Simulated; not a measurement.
# Si6Pt6La3, PBE: a self-consistent calculation at fixed positions

Program: an electronic-structure code (development build), plane waves with its own PAW datasets. The cell is a slab in vacuum. It was generated, and needn't be a real material.

## Input

Lengths are in Å, energies in eV and positions fractional. Keys for the starting density, mixing and convergence are left out.

```yaml
crystal:
  lattice:
    - [4.261065, 0.0, 0.0]
    - [0.068117, -4.262749, 0.0]
    - [0.0, 0.0, 25.225475]
  atoms:
    - { symbol: Si, position: [0.439802, 0.453726, 0.022284] }
    - { symbol: Si, position: [0.986021, 0.949862, 0.209037] }
    - { symbol: Si, position: [0.533226, 0.408034, 0.396957] }
    - { symbol: Si, position: [0.984662, 0.938066, 0.114412] }
    - { symbol: Si, position: [0.511149, 0.439751, 0.303214] }
    - { symbol: Si, position: [0.076937, 0.95135, 0.493917] }
    - { symbol: Pt, position: [0.440926, 0.931317, 0.067771] }
    - { symbol: Pt, position: [0.01113, 0.442235, 0.258594] }
    - { symbol: Pt, position: [0.539987, 0.932945, 0.446565] }
    - { symbol: Pt, position: [0.952861, 0.44552, 0.068751] }
    - { symbol: Pt, position: [0.48371, 0.940505, 0.255521] }
    - { symbol: Pt, position: [0.030142, 0.425824, 0.44252] }
    - { symbol: La, position: [0.461563, 0.446855, 0.164041] }
    - { symbol: La, position: [0.031378, 0.939515, 0.352185] }
    - { symbol: La, position: [0.586848, 0.451662, 0.542231] }
kpoints:
  mp_grid: { grid: [4, 4, 1], shift: [0.0, 0.5, 0.0] }
magnetization:
  spin_polarized: false
scf:
  occupations: { method: fermi_dirac }
  lower_state_search: "off"
hamiltonian:
  pseudopotentials: { kind: paw }
  xc: pbe
basis:
  ecutwfc: 420
```

## Result

- Free energy: -97714.4974 eV per cell, -6514.2998 eV per atom (its zero depends on the PAW datasets)
- Energy extrapolated to zero smearing: -97714.3472 eV per cell
- Valence electrons: 165
- k-points at the start of the run: 8
- Spin: not polarised

Electrons near each atom are the smooth valence density's integral over a sphere (radii in Å: Si 1.40, Pt 1.40, La 1.40). The spheres may overlap, only waves up to 11 Å⁻¹ are summed, and the values aren't ionic charges.

| Atom | Electrons |
|---|---|
| Si 1 | 3.55 |
| Si 2 | 3.87 |
| Si 3 | 3.91 |
| Si 4 | 3.97 |
| Si 5 | 3.93 |
| Si 6 | 3.69 |
| Pt 7 | 17.24 |
| Pt 8 | 17.31 |
| Pt 9 | 17.28 |
| Pt 10 | 17.21 |
| Pt 11 | 17.30 |
| Pt 12 | 17.27 |
| La 13 | 8.30 |
| La 14 | 8.32 |
| La 15 | 8.19 |

Long-wave Fourier components of the smooth valence density, as its integral over the cell times exp(-iG·r), in electrons:

| h k l | d, Å | Re | Im |
|---|---|---|---|
| 0 0 1 | 25.226 | -14.5 | -91.1 |
| 0 0 2 | 12.613 | 18.6 | -5.55 |
| 0 0 3 | 8.409 | -10.7 | -28.6 |
| 0 0 4 | 6.306 | 27.1 | -11.4 |
| 0 0 5 | 5.045 | -16.3 | -63.1 |
| 0 1 0 | 4.263 | -5.92 | -1.27 |
| 1 0 0 | 4.261 | -4.56 | -2.92 |
| 0 0 6 | 4.204 | -50.2 | 5.51 |
| 0 1 1 | 4.203 | -0.86 | 1.04 |
| 0 1 -1 | 4.203 | -1.82 | 2.30 |
| 1 0 1 | 4.201 | -6.20 | -6.27 |
| 1 0 -1 | 4.201 | 3.93 | -3.04 |
| 0 1 2 | 4.038 | -4.45 | 7.06 |
| 0 1 -2 | 4.038 | -2.80 | -8.89 |

This state isn't known to be the ground state.
